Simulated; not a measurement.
# GeC3OH10, a composed functional: a self-consistent calculation at fixed positions

Program: an electronic-structure code (development build), plane waves with its own PAW datasets. The system is an isolated atom, molecule or cluster in a periodic box.

## Input

Lengths are in Å, energies in eV and positions fractional. Keys for the starting density, mixing and convergence are left out.

```yaml
crystal:
  lattice:
    - [16.198206, 0.0, 0.0]
    - [0.0, 12.318403, 0.0]
    - [0.0, 0.0, 12.577538]
  atoms:
    - { symbol: Ge, position: [0.361544579, 0.484362567, 0.513458472] }
    - { symbol: C, position: [0.465581269, 0.546640507, 0.483761473] }
    - { symbol: C, position: [0.52388648, 0.461504983, 0.445706755] }
    - { symbol: O, position: [0.603974269, 0.52228288, 0.421382346] }
    - { symbol: C, position: [0.645832325, 0.524880148, 0.511244306] }
    - { symbol: H, position: [0.34713549, 0.382091185, 0.434011609] }
    - { symbol: H, position: [0.290572497, 0.557238822, 0.495738929] }
    - { symbol: H, position: [0.363530224, 0.435635689, 0.625781044] }
    - { symbol: H, position: [0.457364605, 0.617908815, 0.43730273] }
    - { symbol: H, position: [0.495681834, 0.576955134, 0.55885238] }
    - { symbol: H, position: [0.504412161, 0.4402847, 0.374218956] }
    - { symbol: H, position: [0.537574272, 0.408934405, 0.493692566] }
    - { symbol: H, position: [0.657866253, 0.454951403, 0.536642854] }
    - { symbol: H, position: [0.709427503, 0.571409188, 0.491294024] }
    - { symbol: H, position: [0.61765818, 0.577805114, 0.564130277] }
kpoints:
  mp_grid: { grid: [1, 1, 1], shift: [0.0, 0.0, 0.0] }
magnetization:
  spin_polarized: false
scf:
  occupations: { method: fermi_dirac }
  lower_state_search: "off"
hamiltonian:
  pseudopotentials: { kind: paw }
  xc:
    exchange: { pbe: { weight: 1.0, kappa: 1.125, mu: 0.267 } }
    correlation: lda
basis:
  ecutwfc: 420
```

## Result

- Free energy: -5881.1234 eV per cell, -392.0749 eV per atom (its zero depends on the PAW datasets)
- Energy extrapolated to zero smearing: -5881.1234 eV per cell
- Valence electrons: 42
- k-points at the start of the run: 1
- Spin: not polarised

Electrons near each atom are the smooth valence density's integral over a sphere (radii in Å: Ge 1.40, C 1.06, O 0.95, H 0.66). The spheres may overlap, only waves up to 11 Å⁻¹ are summed, and the values aren't ionic charges.

| Atom | Electrons |
|---|---|
| Ge 1 | 13.67 |
| C 2 | 4.62 |
| C 3 | 4.95 |
| O 4 | 6.02 |
| C 5 | 5.21 |
| H 6 | 0.68 |
| H 7 | 0.75 |
| H 8 | 0.72 |
| H 9 | 0.92 |
| H 10 | 0.86 |
| H 11 | 1.05 |
| H 12 | 1.17 |
| H 13 | 1.13 |
| H 14 | 0.78 |
| H 15 | 0.98 |

Long-wave Fourier components of the smooth valence density, as its integral over the cell times exp(-iG·r), in electrons:

| h k l | d, Å | Re | Im |
|---|---|---|---|
| 1 0 0 | 16.198 | -30.5 | -4.12 |
| 0 0 1 | 12.578 | -38.9 | -3.08 |
| 0 1 0 | 12.318 | -39.2 | 0.42 |
| 1 0 1 | 9.934 | 30.4 | 7.35 |
| 1 0 -1 | 9.934 | 25.9 | 1.12 |
| 1 1 0 | 9.805 | 26.0 | 3.50 |
| 1 -1 0 | 9.805 | 30.7 | 4.15 |
| 0 1 1 | 8.801 | 36.4 | 2.28 |
| 0 1 -1 | 8.801 | 36.3 | -3.35 |
| 2 0 0 | 8.099 | 6.22 | 4.27 |
| 1 1 1 | 7.733 | -26.3 | -6.51 |
| 1 1 -1 | 7.733 | -21.9 | -0.67 |
| 1 -1 1 | 7.733 | -30.6 | -7.19 |
| 1 -1 -1 | 7.733 | -25.9 | -1.54 |

This state isn't known to be the ground state.
